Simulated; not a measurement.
# Cl3Au, a composed functional: a self-consistent calculation at fixed positions

Program: an electronic-structure code (development build), plane waves with its own PAW datasets. The cell is a known structure type with other elements put in, at an estimated volume. It was generated, and needn't be a real material.

## Input

Lengths are in Å, energies in eV and positions fractional. Keys for the starting density, mixing and convergence are left out.

```yaml
crystal:
  lattice:
    - [3.571275, 0.0, 0.0]
    - [-1.785637, 3.092816, 0.0]
    - [0.0, 0.0, 8.745769]
  atoms:
    - { symbol: Cl, position: [0.0, 0.0, 0.0] }
    - { symbol: Cl, position: [0.33333, 0.66667, 0.33333] }
    - { symbol: Cl, position: [0.66667, 0.33333, 0.66667] }
    - { symbol: Au, position: [0.0, 0.0, 0.5] }
kpoints:
  mp_grid: { grid: [4, 4, 1], shift: [0, 0, 0] }
magnetization:
  spin_polarized: false
scf:
  occupations: { method: cold, width: 0.1012 }
hamiltonian:
  pseudopotentials: { kind: paw }
  xc:
    exchange: pbe
    correlation: pbe
    exx: { coeff: 0.243, omega: 0.208 }
basis:
  ecutwfc: 420
```

## Result

The hybrid ran on the mesh above. Its free energy and density were then corrected to a 6×6×2 mesh, by adding the change that a PBE run showed between the two meshes.

- Free energy: -16390.3117 eV per cell, -4097.5779 eV per atom (its zero depends on the PAW datasets)
- Valence electrons: 40
- k-points at the start of the run: 4
- Spin: not polarised

Electrons near each atom are the smooth valence density's integral over a sphere (radii in Å: Cl 1.28, Au 1.40). The spheres may overlap, only waves up to 11 Å⁻¹ are summed, and the values aren't ionic charges.

| Atom | Electrons |
|---|---|
| Cl 1 | 5.89 |
| Cl 2 | 6.19 |
| Cl 3 | 6.19 |
| Au 4 | 17.79 |

Long-wave Fourier components of the smooth valence density, as its integral over the cell times exp(-iG·r), in electrons:

| h k l | d, Å | Re | Im |
|---|---|---|---|
| 0 0 1 | 8.746 | -17.6 | 0.00 |
| 0 0 2 | 4.373 | 14.9 | 0.00 |
| 0 1 0 | 3.093 | 12.0 | 0.00 |
| 1 0 0 | 3.093 | 12.0 | 0.00 |
| 1 -1 0 | 3.093 | 12.0 | 0.00 |
| 0 1 1 | 2.916 | -1.52 | 0.00 |
| 0 1 -1 | 2.916 | -11.4 | 0.00 |
| 1 0 1 | 2.916 | -11.4 | 0.00 |
| 1 0 -1 | 2.916 | -1.52 | 0.00 |
| 1 -1 1 | 2.916 | -1.52 | 0.00 |
| 1 -1 -1 | 2.916 | -11.4 | 0.00 |
| 0 0 3 | 2.915 | -1.57 | 0.00 |
| 0 1 2 | 2.525 | 9.74 | 0.00 |
| 0 1 -2 | 2.525 | 17.5 | 0.00 |

This state isn't known to be the ground state.
